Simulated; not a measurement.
# Li6Sb2, a composed functional: a self-consistent calculation at fixed positions

Program: an electronic-structure code (development build), plane waves with its own PAW datasets. The cell is strained, with displaced atoms. It was generated, and needn't be a real material.

## Input

Lengths are in Å, energies in eV and positions fractional. Keys for the starting density, mixing and convergence are left out.

```yaml
crystal:
  lattice:
    - [-3.103352, 6.458725, 3.328274]
    - [3.282461, 0.069769, 3.367844]
    - [3.269561, 3.271132, 0.08267]
  atoms:
    - { symbol: Li, position: [0.126696, 0.374978, 0.244571] }
    - { symbol: Li, position: [0.625201, 0.878205, 0.239443] }
    - { symbol: Li, position: [0.367567, 0.116534, 0.749374] }
    - { symbol: Li, position: [0.881687, 0.651414, 0.745468] }
    - { symbol: Sb, position: [0.997046, 0.995357, 0.004169] }
    - { symbol: Sb, position: [0.496663, 0.517166, 0.9954] }
    - { symbol: Li, position: [0.244827, 0.73233, 0.499293] }
    - { symbol: Li, position: [0.745833, 0.234854, 0.514343] }
kpoints:
  mp_grid: { grid: [3, 5, 5], shift: [0.5, 0.0, 0.0] }
magnetization:
  spin_polarized: false
scf:
  occupations: { method: fermi_dirac }
  lower_state_search: "off"
hamiltonian:
  pseudopotentials: { kind: paw }
  xc: { exchange: r2scan, correlation: pbe }
basis:
  ecutwfc: 500
```

## Result

- Free energy: -14234.5871 eV per cell, -1779.3234 eV per atom (its zero depends on the PAW datasets)
- Energy extrapolated to zero smearing: -14234.5871 eV per cell
- Valence electrons: 48
- k-points at the start of the run: 38
- Spin: not polarised

Electrons near each atom are the smooth valence density's integral over a sphere (radii in Å: Li 1.40, Sb 1.40). The spheres may overlap, only waves up to 11 Å⁻¹ are summed, and the values aren't ionic charges.

| Atom | Electrons |
|---|---|
| Li 1 | 2.75 |
| Li 2 | 2.74 |
| Li 3 | 2.76 |
| Li 4 | 2.75 |
| Sb 5 | 13.25 |
| Sb 6 | 13.24 |
| Li 7 | 2.49 |
| Li 8 | 2.47 |

Long-wave Fourier components of the smooth valence density, as its integral over the cell times exp(-iG·r), in electrons:

| h k l | d, Å | Re | Im |
|---|---|---|---|
| 1 0 0 | 7.436 | 0.15 | -0.22 |
| 0 1 0 | 3.984 | 0.41 | 1.80 |
| 0 1 1 | 3.969 | 0.01 | 1.25 |
| 1 0 1 | 3.901 | -0.17 | -0.46 |
| 1 1 1 | 3.857 | 17.2 | -0.73 |
| 1 -1 0 | 3.748 | 17.3 | 1.58 |
| 0 0 1 | 3.730 | 17.2 | 0.21 |
| 2 0 0 | 3.718 | 16.9 | 0.58 |
| 1 1 0 | 3.315 | 15.3 | 0.42 |
| 2 0 1 | 3.232 | 15.0 | 0.60 |
| 1 -1 -1 | 3.229 | 14.9 | 0.99 |
| 2 1 1 | 3.055 | -0.69 | 0.16 |
| 1 0 -1 | 2.959 | -0.02 | 0.36 |
| 2 -1 0 | 2.942 | 0.22 | -1.24 |

This state isn't known to be the ground state.
